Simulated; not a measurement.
# S4B2H10, PBE: a self-consistent calculation at fixed positions

Program: an electronic-structure code (development build), plane waves with its own PAW datasets. The cell is a known structure type with other elements put in, then strained and with its atoms displaced. It was generated, and needn't be a real material.

## Input

Lengths are in Å, energies in eV and positions fractional. Keys for the starting density, mixing and convergence are left out.

```yaml
crystal:
  lattice:
    - [3.380615, 2.971073, 0.02044]
    - [3.411587, -3.006123, 0.014624]
    - [-0.043374, -0.008141, -8.366115]
  atoms:
    - { symbol: S, position: [0.679807, 0.335762, 0.146161] }
    - { symbol: S, position: [0.341135, 0.631794, 0.655686] }
    - { symbol: B, position: [0.846551, 0.14417, 0.96747] }
    - { symbol: B, position: [0.163184, 0.859522, 0.46207] }
    - { symbol: S, position: [0.060505, 0.900792, 0.043717] }
    - { symbol: S, position: [0.893112, 0.099896, 0.537801] }
    - { symbol: H, position: [0.95844, 0.307, 0.908292] }
    - { symbol: H, position: [0.005993, 0.678608, 0.410125] }
    - { symbol: H, position: [0.69356, 0.023861, 0.915893] }
    - { symbol: H, position: [0.342335, 0.981871, 0.395522] }
    - { symbol: H, position: [0.213922, 0.771065, 0.952155] }
    - { symbol: H, position: [0.772332, 0.238728, 0.447642] }
    - { symbol: H, position: [0.009895, 0.749902, 0.107486] }
    - { symbol: H, position: [0.999359, 0.224325, 0.617458] }
    - { symbol: H, position: [0.246002, 0.005451, 0.115354] }
    - { symbol: H, position: [0.758002, 0.979425, 0.605108] }
kpoints:
  mp_grid: { grid: [4, 4, 2], shift: [0.0, 0.5, 0.5] }
magnetization:
  spin_polarized: false
scf:
  occupations: { method: fermi_dirac }
  lower_state_search: "off"
hamiltonian:
  pseudopotentials: { kind: paw }
  xc: pbe
basis:
  ecutwfc: 420
```

## Result

- Free energy: -4058.8257 eV per cell, -253.6766 eV per atom (its zero depends on the PAW datasets)
- Energy extrapolated to zero smearing: -4058.8257 eV per cell
- Valence electrons: 40
- k-points at the start of the run: 16
- Spin: not polarised

Electrons near each atom are the smooth valence density's integral over a sphere (radii in Å: S 1.32, B 1.15, H 0.66). The spheres may overlap, only waves up to 11 Å⁻¹ are summed, and the values aren't ionic charges.

| Atom | Electrons |
|---|---|
| S 1 | 5.47 |
| S 2 | 5.29 |
| B 3 | 4.66 |
| B 4 | 3.79 |
| S 5 | 7.26 |
| S 6 | 7.07 |
| H 7 | 0.87 |
| H 8 | 0.76 |
| H 9 | 0.94 |
| H 10 | 0.79 |
| H 11 | 1.01 |
| H 12 | 1.07 |
| H 13 | 1.32 |
| H 14 | 1.17 |
| H 15 | 0.96 |
| H 16 | 1.14 |

Long-wave Fourier components of the smooth valence density, as its integral over the cell times exp(-iG·r), in electrons:

| h k l | d, Å | Re | Im |
|---|---|---|---|
| 0 0 1 | 8.366 | 0.34 | -0.20 |
| 0 1 0 | 4.510 | 6.86 | -0.56 |
| 1 0 0 | 4.464 | 7.73 | 1.38 |
| 0 0 2 | 4.183 | 10.5 | -8.68 |
| 0 1 -1 | 3.979 | 2.30 | -0.90 |
| 0 1 1 | 3.961 | -1.63 | -2.36 |
| 1 0 -1 | 3.952 | -1.47 | 3.13 |
| 1 0 1 | 3.925 | 3.30 | 2.10 |
| 1 1 0 | 3.396 | 16.4 | 0.98 |
| 1 1 -1 | 3.158 | 1.05 | 0.25 |
| 1 1 1 | 3.135 | -0.01 | 0.62 |
| 0 1 -2 | 3.075 | 7.42 | -1.72 |
| 1 0 -2 | 3.065 | 6.65 | 0.55 |
| 0 1 2 | 3.059 | 6.91 | 1.26 |

This state isn't known to be the ground state.
